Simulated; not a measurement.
# Na2O4, a composed functional: a self-consistent calculation at fixed positions

Program: an electronic-structure code (development build), plane waves with its own PAW datasets. The cell matches entry 4124631 of the Crystallography Open Database, at 1.007 times its volume per atom.

## Input

Lengths are in Å, energies in eV and positions fractional. Keys for the starting density, mixing and convergence are left out.

```yaml
crystal:
  lattice:
    - [4.27036007, 0.0, 0.0]
    - [0.0, 5.55347295, 0.0]
    - [0.0, 0.0, 3.44836588]
  atoms:
    - { symbol: Na, position: [0.0, 0.0, 0.0] }
    - { symbol: Na, position: [0.5, 0.5, 0.5] }
    - { symbol: O, position: [0.12, 0.43, 0.0] }
    - { symbol: O, position: [0.88, 0.57, 0.0] }
    - { symbol: O, position: [0.62, 0.07, 0.5] }
    - { symbol: O, position: [0.38, 0.93, 0.5] }
kpoints:
  mp_grid: { grid: [3, 2, 4], shift: [0, 0, 0] }
magnetization:
  spin_polarized: false
scf:
  occupations: { method: fermi_dirac }
hamiltonian:
  pseudopotentials: { kind: paw }
  xc:
    exchange: pbe
    correlation: pbe
    exx: [{ coeff: 0.179, omega: 1.073 }, { coeff: 0.072 }]
basis:
  ecutwfc: 420
```

## Result

The hybrid ran on the mesh above. Its free energy and density were then corrected to a 4×3×5 mesh, by adding the change that a PBE run showed between the two meshes.

- Free energy: -5235.2756 eV per cell, -872.5459 eV per atom (its zero depends on the PAW datasets)
- Valence electrons: 42
- k-points at the start of the run: 12
- Spin: not polarised

Electrons near each atom are the smooth valence density's integral over a sphere (radii in Å: Na 1.40, O 0.95). The spheres may overlap, only waves up to 11 Å⁻¹ are summed, and the values aren't ionic charges.

| Atom | Electrons |
|---|---|
| Na 1 | 8.36 |
| Na 2 | 8.36 |
| O 3 | 5.87 |
| O 4 | 5.87 |
| O 5 | 5.87 |
| O 6 | 5.87 |

Long-wave Fourier components of the smooth valence density, as its integral over the cell times exp(-iG·r), in electrons:

| h k l | d, Å | Re | Im |
|---|---|---|---|
| 1 1 0 | 3.385 | 1.90 | 0.00 |
| 1 -1 0 | 3.385 | 1.90 | 0.00 |
| 0 1 1 | 2.929 | -2.21 | 0.00 |
| 0 1 -1 | 2.929 | -2.21 | 0.00 |
| 0 2 0 | 2.777 | 23.2 | 0.00 |
| 1 0 1 | 2.683 | 24.3 | 0.00 |
| 1 0 -1 | 2.683 | 24.3 | 0.00 |
| 1 1 1 | 2.416 | -4.32 | 0.00 |
| 1 1 -1 | 2.416 | -4.32 | 0.00 |
| 1 -1 1 | 2.416 | 4.32 | 0.00 |
| 1 -1 -1 | 2.416 | 4.32 | 0.00 |
| 1 2 0 | 2.328 | 7.66 | 0.00 |
| 1 -2 0 | 2.328 | -7.66 | 0.00 |
| 2 0 0 | 2.135 | 11.5 | 0.00 |

This state isn't known to be the ground state.
